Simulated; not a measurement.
# Pr2Ag2ErSb, r2SCAN: a self-consistent calculation at fixed positions

Program: an electronic-structure code (development build), plane waves with its own PAW datasets. The cell is a stack of two films. It was generated, and needn't be a real material.

## Input

Lengths are in Å, energies in eV and positions fractional. Keys for the starting density, mixing and convergence are left out.

```yaml
crystal:
  lattice:
    - [4.80843, 0.046249, -0.040167]
    - [0.038756, 4.088581, 0.046028]
    - [-0.072493, 0.099133, 8.731383]
  atoms:
    - { symbol: Pr, position: [0.721124, 0.916147, 0.142054] }
    - { symbol: Pr, position: [0.236855, 0.887356, 0.487488] }
    - { symbol: Ag, position: [0.250139, 0.498694, 0.136827] }
    - { symbol: Ag, position: [0.708224, 0.431845, 0.510525] }
    - { symbol: Er, position: [0.456545, 0.482342, 0.808229] }
    - { symbol: Sb, position: [0.914185, 0.015589, 0.828764] }
kpoints:
  mp_grid: { grid: [4, 5, 2], shift: [0.0, 0.0, 0.0] }
magnetization:
  spin_polarized: false
scf:
  occupations: { method: fermi_dirac }
  lower_state_search: standard
hamiltonian:
  pseudopotentials: { kind: paw }
  xc: r2scan
basis:
  ecutwfc: 500
```

## Result

- Free energy: -47699.6330 eV per cell, -7949.9388 eV per atom (its zero depends on the PAW datasets)
- Energy extrapolated to zero smearing: -47699.0828 eV per cell
- Valence electrons: 101
- k-points at the start of the run: 22
- Spin: not polarised

Electrons near each atom are the smooth valence density's integral over a sphere (radii in Å: Pr 1.40, Ag 1.40, Er 1.40, Sb 1.40). The spheres may overlap, only waves up to 11 Å⁻¹ are summed, and the values aren't ionic charges.

| Atom | Electrons |
|---|---|
| Pr 1 | 10.41 |
| Pr 2 | 10.37 |
| Ag 3 | 18.12 |
| Ag 4 | 18.12 |
| Er 5 | 20.02 |
| Sb 6 | 13.27 |

Long-wave Fourier components of the smooth valence density, as its integral over the cell times exp(-iG·r), in electrons:

| h k l | d, Å | Re | Im |
|---|---|---|---|
| 0 0 1 | 8.729 | 3.56 | 9.24 |
| 1 0 0 | 4.807 | -12.3 | 0.61 |
| 0 0 2 | 4.364 | 0.23 | -2.91 |
| 1 0 -1 | 4.241 | 8.81 | -4.35 |
| 1 0 1 | 4.181 | -6.77 | -16.9 |
| 0 1 0 | 4.087 | -22.1 | -0.30 |
| 0 1 1 | 3.734 | 7.47 | 1.20 |
| 0 1 -1 | 3.670 | -4.70 | 3.56 |
| 1 0 -2 | 3.259 | 9.71 | 9.08 |
| 1 0 2 | 3.204 | -2.40 | 6.54 |
| 1 1 0 | 3.144 | 30.9 | 12.9 |
| 1 -1 0 | 3.084 | 18.6 | 8.70 |
| 0 1 2 | 3.018 | 2.82 | 7.21 |
| 1 1 1 | 2.964 | -0.81 | 50.5 |

This state isn't known to be the ground state.
